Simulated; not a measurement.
# CRh2B2As, PBE: a self-consistent calculation at fixed positions

Program: an electronic-structure code (development build), plane waves with its own PAW datasets. The cell is a known structure type with other elements put in, then strained and with its atoms displaced. It was generated, and needn't be a real material.

## Input

Lengths are in Å, energies in eV and positions fractional. Keys for the starting density, mixing and convergence are left out.

```yaml
crystal:
  lattice:
    - [-0.024355, 3.739517, -0.061556]
    - [3.681255, -0.024355, -0.005055]
    - [1.835142, 1.939079, -4.992389]
  atoms:
    - { symbol: C, position: [0.998017, 0.988799, 0.005487] }
    - { symbol: Rh, position: [0.753936, 0.260952, 0.493075] }
    - { symbol: Rh, position: [0.256484, 0.746062, 0.501224] }
    - { symbol: B, position: [0.162349, 0.158373, 0.695745] }
    - { symbol: B, position: [0.855208, 0.854418, 0.292901] }
    - { symbol: As, position: [0.507771, 0.508653, 0.993769] }
kpoints:
  mp_grid: { grid: [5, 5, 4], shift: [0.0, 0.0, 0.0] }
magnetization:
  spin_polarized: false
scf:
  occupations: { method: fermi_dirac }
  lower_state_search: "off"
hamiltonian:
  pseudopotentials: { kind: paw }
  xc: pbe
basis:
  ecutwfc: 420
```

## Result

- Free energy: -18222.6738 eV per cell, -3037.1123 eV per atom (its zero depends on the PAW datasets)
- Energy extrapolated to zero smearing: -18222.6263 eV per cell
- Valence electrons: 59
- k-points at the start of the run: 51
- Spin: not polarised

Electrons near each atom are the smooth valence density's integral over a sphere (radii in Å: C 1.06, Rh 1.40, B 1.15, As 1.40). The spheres may overlap, only waves up to 11 Å⁻¹ are summed, and the values aren't ionic charges.

| Atom | Electrons |
|---|---|
| C 1 | 4.04 |
| Rh 2 | 16.86 |
| Rh 3 | 16.86 |
| B 4 | 3.60 |
| B 5 | 3.78 |
| As 6 | 13.61 |

Long-wave Fourier components of the smooth valence density, as its integral over the cell times exp(-iG·r), in electrons:

| h k l | d, Å | Re | Im |
|---|---|---|---|
| 0 0 1 | 4.957 | -13.9 | -0.18 |
| 1 0 1 | 3.536 | -5.28 | -0.02 |
| 1 0 0 | 3.460 | -6.41 | 0.47 |
| 0 1 1 | 3.454 | -5.58 | 0.24 |
| 0 1 0 | 3.447 | -7.30 | 0.73 |
| 1 -1 0 | 2.640 | -5.67 | 0.10 |
| 1 1 1 | 2.606 | -5.62 | 0.08 |
| 1 0 2 | 2.517 | -9.90 | -0.42 |
| 0 0 2 | 2.478 | 26.5 | 1.04 |
| 0 1 2 | 2.463 | -8.55 | -0.28 |
| 0 1 -1 | 2.455 | -7.31 | 1.10 |
| 1 0 -1 | 2.436 | -8.82 | 1.04 |
| 1 -1 1 | 2.351 | 26.1 | 0.29 |
| 1 1 2 | 2.331 | 26.0 | -0.51 |

This state isn't known to be the ground state.
